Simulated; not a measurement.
# Zn2Te2N4H8, PBE: a self-consistent calculation at fixed positions

Program: an electronic-structure code (development build), plane waves with its own PAW datasets. The cell is a slab in vacuum. It was generated, and needn't be a real material.

## Input

Lengths are in Å, energies in eV and positions fractional. Keys for the starting density, mixing and convergence are left out.

```yaml
crystal:
  lattice:
    - [7.540633, 0.0, 0.0]
    - [0.425596, -6.949228, 0.0]
    - [0.0, 0.0, 14.575062]
  atoms:
    - { symbol: Zn, position: [0.545594, 0.956821, 0.02063] }
    - { symbol: Zn, position: [0.424516, 0.465802, 0.16048] }
    - { symbol: Te, position: [0.61839, 0.325239, 0.029944] }
    - { symbol: Te, position: [0.327064, 0.838611, 0.154965] }
    - { symbol: "N", position: [0.805534, 0.84372, 0.046925] }
    - { symbol: "N", position: [0.137257, 0.35092, 0.143654] }
    - { symbol: H, position: [0.792203, 0.688795, 0.035868] }
    - { symbol: H, position: [0.157931, 0.199786, 0.14586] }
    - { symbol: H, position: [0.85036, 0.886388, 0.113157] }
    - { symbol: H, position: [0.093986, 0.376041, 0.078941] }
    - { symbol: "N", position: [0.871903, 0.93163, 0.267651] }
    - { symbol: "N", position: [0.016364, 0.434608, 0.207375] }
    - { symbol: H, position: [0.860174, 0.065682, 0.267382] }
    - { symbol: H, position: [0.025818, 0.574164, 0.21028] }
    - { symbol: H, position: [0.054698, 0.888223, 0.017799] }
    - { symbol: H, position: [0.893758, 0.399899, 0.161647] }
kpoints:
  mp_grid: { grid: [3, 3, 1], shift: [0.5, 0.5, 0.0] }
magnetization:
  spin_polarized: false
scf:
  occupations: { method: fermi_dirac }
  lower_state_search: "off"
hamiltonian:
  pseudopotentials: { kind: paw }
  xc: pbe
basis:
  ecutwfc: 420
```

## Result

- Free energy: -22253.4517 eV per cell, -1390.8407 eV per atom (its zero depends on the PAW datasets)
- Energy extrapolated to zero smearing: -22253.3010 eV per cell
- Valence electrons: 84
- k-points at the start of the run: 5
- Spin: not polarised

Electrons near each atom are the smooth valence density's integral over a sphere (radii in Å: Zn 1.40, Te 1.40, N 1.02, H 0.66). The spheres may overlap, only waves up to 11 Å⁻¹ are summed, and the values aren't ionic charges.

| Atom | Electrons |
|---|---|
| Zn 1 | 11.07 |
| Zn 2 | 11.04 |
| Te 3 | 14.11 |
| Te 4 | 14.01 |
| N 5 | 4.97 |
| N 6 | 5.52 |
| H 7 | 0.82 |
| H 8 | 0.90 |
| H 9 | 0.85 |
| H 10 | 0.99 |
| N 11 | 4.65 |
| N 12 | 5.43 |
| H 13 | 1.15 |
| H 14 | 1.03 |
| H 15 | 0.41 |
| H 16 | 0.74 |

Long-wave Fourier components of the smooth valence density, as its integral over the cell times exp(-iG·r), in electrons:

| h k l | d, Å | Re | Im |
|---|---|---|---|
| 0 0 1 | 14.575 | 55.1 | -47.1 |
| 1 0 0 | 7.527 | -20.2 | 0.13 |
| 0 0 2 | 7.287 | 8.31 | -44.0 |
| 0 1 0 | 6.949 | 0.73 | 0.35 |
| 1 0 1 | 6.688 | -32.5 | 7.91 |
| 1 0 -1 | 6.688 | -12.4 | 1.42 |
| 0 1 1 | 6.273 | 5.22 | 1.38 |
| 0 1 -1 | 6.273 | -2.06 | -6.70 |
| 1 1 0 | 5.269 | 5.36 | 6.54 |
| 1 0 2 | 5.236 | -31.7 | 31.3 |
| 1 0 -2 | 5.236 | -6.15 | 5.93 |
| 0 1 2 | 5.029 | 9.92 | 0.70 |
| 0 1 -2 | 5.029 | 6.65 | -13.3 |
| 1 -1 0 | 4.957 | -8.40 | 4.09 |

This state isn't known to be the ground state.
